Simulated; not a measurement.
# Fe2TmSi2, a composed functional: a self-consistent calculation at fixed positions

Program: an electronic-structure code (development build), plane waves with its own PAW datasets. The cell is a known structure type with other elements put in, then strained and with its atoms displaced. It was generated, and needn't be a real material.

## Input

Lengths are in Å, energies in eV and positions fractional. Keys for the starting density, mixing and convergence are left out.

```yaml
crystal:
  lattice:
    - [-0.151714, 3.839521, 0.001261]
    - [3.832756, -0.151714, -0.074007]
    - [1.938746, 1.842229, -5.297987]
  atoms:
    - { symbol: Fe, position: [0.760845, 0.25771, 0.480098] }
    - { symbol: Fe, position: [0.24517, 0.760737, 0.510027] }
    - { symbol: Tm, position: [0.011809, 0.006987, 0.976905] }
    - { symbol: Si, position: [0.353842, 0.380087, 0.2542] }
    - { symbol: Si, position: [0.646533, 0.618307, 0.760925] }
kpoints:
  mp_grid: { grid: [5, 5, 4], shift: [0.5, 0.0, 0.5] }
magnetization:
  spin_polarized: false
scf:
  occupations: { method: fermi_dirac, width: 0.1184 }
  lower_state_search: "off"
hamiltonian:
  pseudopotentials: { kind: paw }
  xc:
    exchange: { pbe: { weight: 1.0, kappa: 1.089, mu: 0.2168 } }
    correlation: pbe
basis:
  ecutwfc: 420
```

## Result

- Free energy: -23153.9608 eV per cell, -4630.7922 eV per atom (its zero depends on the PAW datasets)
- Energy extrapolated to zero smearing: -23153.6139 eV per cell
- Valence electrons: 63
- k-points at the start of the run: 50
- Spin: not polarised

Electrons near each atom are the smooth valence density's integral over a sphere (radii in Å: Fe 1.40, Tm 1.40, Si 1.40). The spheres may overlap, only waves up to 11 Å⁻¹ are summed, and the values aren't ionic charges.

| Atom | Electrons |
|---|---|
| Fe 1 | 16.06 |
| Fe 2 | 16.06 |
| Tm 3 | 20.94 |
| Si 4 | 3.84 |
| Si 5 | 3.73 |

Long-wave Fourier components of the smooth valence density, as its integral over the cell times exp(-iG·r), in electrons:

| h k l | d, Å | Re | Im |
|---|---|---|---|
| 0 0 1 | 5.259 | -8.62 | 1.99 |
| 0 1 1 | 3.636 | 12.3 | 1.94 |
| 1 0 1 | 3.601 | 15.7 | 1.38 |
| 1 0 0 | 3.597 | 16.6 | -1.30 |
| 0 1 0 | 3.549 | 15.1 | -0.78 |
| 1 -1 0 | 2.819 | -5.07 | -1.34 |
| 0 1 2 | 2.634 | 19.3 | 3.46 |
| 0 0 2 | 2.629 | 33.0 | 5.59 |
| 1 1 1 | 2.605 | -5.19 | 1.29 |
| 1 0 2 | 2.588 | 11.9 | 2.87 |
| 1 0 -1 | 2.584 | 12.0 | -2.91 |
| 0 1 -1 | 2.536 | 16.4 | -2.75 |
| 1 -1 -1 | 2.513 | 33.8 | -2.29 |
| 1 -1 1 | 2.457 | 33.9 | 2.98 |

This state isn't known to be the ground state.
